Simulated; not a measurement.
# F2K4S8Ag2, PBE: a self-consistent calculation at fixed positions

Program: an electronic-structure code (development build), plane waves with its own PAW datasets. The cell is a known structure type with other elements put in, then strained and with its atoms displaced. It was generated, and needn't be a real material.

## Input

Lengths are in Å, energies in eV and positions fractional. Keys for the starting density, mixing and convergence are left out.

```yaml
crystal:
  lattice:
    - [-5.526312, -0.082429, -0.174623]
    - [3.09663, -0.005655, 11.244357]
    - [2.854893, 6.569551, 0.059997]
  atoms:
    - { symbol: F, position: [0.338203, 0.739213, 0.724582] }
    - { symbol: F, position: [0.639449, 0.242051, 0.24626] }
    - { symbol: K, position: [0.532275, 0.107528, 0.737345] }
    - { symbol: K, position: [0.214764, 0.397823, 0.76018] }
    - { symbol: K, position: [0.432223, 0.892908, 0.24044] }
    - { symbol: K, position: [0.818777, 0.60632, 0.253832] }
    - { symbol: S, position: [0.23608, 0.133603, 0.042273] }
    - { symbol: S, position: [0.88287, 0.121302, 0.46643] }
    - { symbol: S, position: [0.585764, 0.361399, 0.466981] }
    - { symbol: S, position: [0.814788, 0.380205, 0.061764] }
    - { symbol: S, position: [0.761575, 0.87489, 0.946418] }
    - { symbol: S, position: [0.107858, 0.86653, 0.542319] }
    - { symbol: S, position: [0.440558, 0.641463, 0.566743] }
    - { symbol: S, position: [0.197042, 0.629927, 0.971558] }
    - { symbol: Ag, position: [0.88814, 0.756009, 0.75508] }
    - { symbol: Ag, position: [0.13841, 0.231653, 0.251133] }
kpoints:
  mp_grid: { grid: [4, 2, 3], shift: [0.5, 0.5, 0.0] }
magnetization:
  spin_polarized: false
scf:
  occupations: { method: fermi_dirac }
  lower_state_search: "off"
hamiltonian:
  pseudopotentials: { kind: paw }
  xc: pbe
basis:
  ecutwfc: 420
```

## Result

- Free energy: -30160.8261 eV per cell, -1885.0516 eV per atom (its zero depends on the PAW datasets)
- Energy extrapolated to zero smearing: -30160.5707 eV per cell
- Valence electrons: 136
- k-points at the start of the run: 12
- Spin: not polarised

Electrons near each atom are the smooth valence density's integral over a sphere (radii in Å: F 0.96, K 1.40, S 1.32, Ag 1.40). The spheres may overlap, only waves up to 11 Å⁻¹ are summed, and the values aren't ionic charges.

| Atom | Electrons |
|---|---|
| F 1 | 6.58 |
| F 2 | 6.56 |
| K 3 | 7.84 |
| K 4 | 7.83 |
| K 5 | 7.83 |
| K 6 | 7.83 |
| S 7 | 5.10 |
| S 8 | 5.02 |
| S 9 | 5.05 |
| S 10 | 4.96 |
| S 11 | 5.02 |
| S 12 | 5.09 |
| S 13 | 5.15 |
| S 14 | 5.03 |
| Ag 15 | 18.22 |
| Ag 16 | 18.14 |

Long-wave Fourier components of the smooth valence density, as its integral over the cell times exp(-iG·r), in electrons:

| h k l | d, Å | Re | Im |
|---|---|---|---|
| 0 1 0 | 11.141 | 2.92 | 0.65 |
| 0 0 1 | 6.526 | -0.39 | 0.49 |
| 0 1 -1 | 5.655 | 34.5 | 1.59 |
| 0 1 1 | 5.607 | -36.8 | -1.62 |
| 0 2 0 | 5.570 | -41.0 | -4.02 |
| 1 -1 -1 | 5.064 | -4.43 | -0.06 |
| 1 -1 0 | 4.970 | 7.07 | -4.87 |
| 1 0 -1 | 4.947 | 7.28 | -0.64 |
| 1 0 0 | 4.844 | 9.31 | -3.53 |
| 1 -2 -1 | 4.334 | -21.6 | 2.88 |
| 1 -2 0 | 4.285 | -13.0 | 3.30 |
| 0 2 -1 | 4.257 | 5.65 | 1.38 |
| 0 2 1 | 4.216 | -2.21 | 0.72 |
| 1 1 -1 | 4.122 | 19.2 | -1.37 |

This state isn't known to be the ground state.
